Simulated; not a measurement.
# Tl2Ca4I2F6, a composed functional: a self-consistent calculation at fixed positions

Program: an electronic-structure code (development build), plane waves with its own PAW datasets. The cell is a known structure type with other elements put in, at an estimated volume. It was generated, and needn't be a real material.

## Input

Lengths are in Å, energies in eV and positions fractional. Keys for the starting density, mixing and convergence are left out.

```yaml
crystal:
  lattice:
    - [4.074702, 0.0, 0.0]
    - [-2.037351, 3.528797, 0.0]
    - [0.0, 0.0, 19.547986]
  atoms:
    - { symbol: Tl, position: [0.66667, 0.33333, 0.75] }
    - { symbol: Tl, position: [0.33333, 0.66667, 0.25] }
    - { symbol: Ca, position: [0.33333, 0.66667, 0.60842] }
    - { symbol: Ca, position: [0.66667, 0.33333, 0.10842] }
    - { symbol: Ca, position: [0.33333, 0.66667, 0.89158] }
    - { symbol: Ca, position: [0.66667, 0.33333, 0.39158] }
    - { symbol: I, position: [0.0, 0.0, 0.5] }
    - { symbol: I, position: [0.0, 0.0, 0.0] }
    - { symbol: F, position: [0.66667, 0.33333, 0.6353] }
    - { symbol: F, position: [0.33333, 0.66667, 0.1353] }
    - { symbol: F, position: [0.66667, 0.33333, 0.8647] }
    - { symbol: F, position: [0.33333, 0.66667, 0.3647] }
    - { symbol: F, position: [0.33333, 0.66667, 0.75] }
    - { symbol: F, position: [0.66667, 0.33333, 0.25] }
kpoints:
  mp_grid: { grid: [5, 5, 1], shift: [0.0, 0.0, 0.0] }
magnetization:
  spin_polarized: false
scf:
  occupations: { method: fermi_dirac, width: 0.0495 }
  lower_state_search: "off"
hamiltonian:
  pseudopotentials: { kind: paw }
  xc: { exchange: pbe, correlation: lyp }
basis:
  ecutwfc: 420
```

## Result

- Free energy: -50016.1142 eV per cell, -3572.5796 eV per atom (its zero depends on the PAW datasets)
- Energy extrapolated to zero smearing: -50016.0893 eV per cell
- Valence electrons: 142
- k-points at the start of the run: 5
- Spin: not polarised

Electrons near each atom are the smooth valence density's integral over a sphere (radii in Å: Tl 1.40, Ca 1.40, I 1.40, F 0.96). The spheres may overlap, only waves up to 11 Å⁻¹ are summed, and the values aren't ionic charges.

| Atom | Electrons |
|---|---|
| Tl 1 | 11.42 |
| Tl 2 | 11.42 |
| Ca 3 | 8.45 |
| Ca 4 | 8.45 |
| Ca 5 | 8.45 |
| Ca 6 | 8.45 |
| I 7 | 15.24 |
| I 8 | 15.24 |
| F 9 | 6.73 |
| F 10 | 6.73 |
| F 11 | 6.73 |
| F 12 | 6.73 |
| F 13 | 6.72 |
| F 14 | 6.72 |

Long-wave Fourier components of the smooth valence density, as its integral over the cell times exp(-iG·r), in electrons:

| h k l | d, Å | Re | Im |
|---|---|---|---|
| 0 0 2 | 9.774 | -1.82 | 0.00 |
| 0 0 4 | 4.887 | 7.66 | 0.00 |
| 0 1 0 | 3.529 | -15.4 | 0.00 |
| 1 0 0 | 3.529 | -15.4 | 0.00 |
| 1 -1 0 | 3.529 | -15.4 | 0.00 |
| 0 1 1 | 3.473 | 5.38 | 0.00 |
| 0 1 -1 | 3.473 | -5.38 | 0.00 |
| 1 0 1 | 3.473 | -5.38 | 0.00 |
| 1 0 -1 | 3.473 | 5.38 | 0.00 |
| 1 -1 1 | 3.473 | 5.38 | 0.00 |
| 1 -1 -1 | 3.473 | -5.38 | 0.00 |
| 0 1 2 | 3.319 | 34.4 | 0.00 |
| 0 1 -2 | 3.319 | 34.4 | 0.00 |
| 1 0 2 | 3.319 | 34.4 | 0.00 |

This state isn't known to be the ground state.
